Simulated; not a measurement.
# GaPr3, r2SCAN: a self-consistent calculation at fixed positions

Program: an electronic-structure code (development build), plane waves with its own PAW datasets. The cell matches entry 1523113 of the Crystallography Open Database, at 0.984 times its volume per atom.

## Input

Lengths are in Å, energies in eV and positions fractional. Keys for the starting density, mixing and convergence are left out.

```yaml
crystal:
  lattice:
    - [5.47982087, 0.0, 0.0]
    - [0.0, 5.47982087, 0.0]
    - [0.0, 0.0, 5.47982087]
  atoms:
    - { symbol: Ga, position: [0.0, 0.0, 0.0] }
    - { symbol: Pr, position: [0.0, 0.5, 0.5] }
    - { symbol: Pr, position: [0.5, 0.0, 0.5] }
    - { symbol: Pr, position: [0.5, 0.5, 0.0] }
kpoints:
  mp_grid: { grid: [4, 4, 4], shift: [0.5, 0.5, 0.5] }
magnetization:
  spin_polarized: false
scf:
  occupations: { method: methfessel_paxton, width: 0.0117 }
  lower_state_search: standard
hamiltonian:
  pseudopotentials: { kind: paw }
  xc: r2scan
basis:
  ecutwfc: 500
```

## Result

- Free energy: -24630.6275 eV per cell, -6157.6569 eV per atom (its zero depends on the PAW datasets)
- Energy extrapolated to zero smearing: -24630.6273 eV per cell
- Valence electrons: 52
- k-points at the start of the run: 4
- Spin: not polarised

Electrons near each atom are the smooth valence density's integral over a sphere (radii in Å: Ga 1.40, Pr 1.40). The spheres may overlap, only waves up to 11 Å⁻¹ are summed, and the values aren't ionic charges.

| Atom | Electrons |
|---|---|
| Ga 1 | 11.63 |
| Pr 2 | 10.31 |
| Pr 3 | 10.31 |
| Pr 4 | 10.31 |

Long-wave Fourier components of the smooth valence density, as its integral over the cell times exp(-iG·r), in electrons:

| h k l | d, Å | Re | Im |
|---|---|---|---|
| 0 0 1 | 5.480 | 1.82 | 0.00 |
| 0 1 0 | 5.480 | 1.82 | 0.00 |
| 1 0 0 | 5.480 | 1.82 | 0.00 |
| 0 1 1 | 3.875 | 2.95 | 0.00 |
| 0 1 -1 | 3.875 | 2.95 | 0.00 |
| 1 0 1 | 3.875 | 2.95 | 0.00 |
| 1 0 -1 | 3.875 | 2.95 | 0.00 |
| 1 1 0 | 3.875 | 2.95 | 0.00 |
| 1 -1 0 | 3.875 | 2.95 | 0.00 |
| 1 1 1 | 3.164 | 27.1 | 0.00 |
| 1 1 -1 | 3.164 | 27.1 | 0.00 |
| 1 -1 1 | 3.164 | 27.1 | 0.00 |
| 1 -1 -1 | 3.164 | 27.1 | 0.00 |
| 0 0 2 | 2.740 | 23.2 | 0.00 |

This state isn't known to be the ground state.
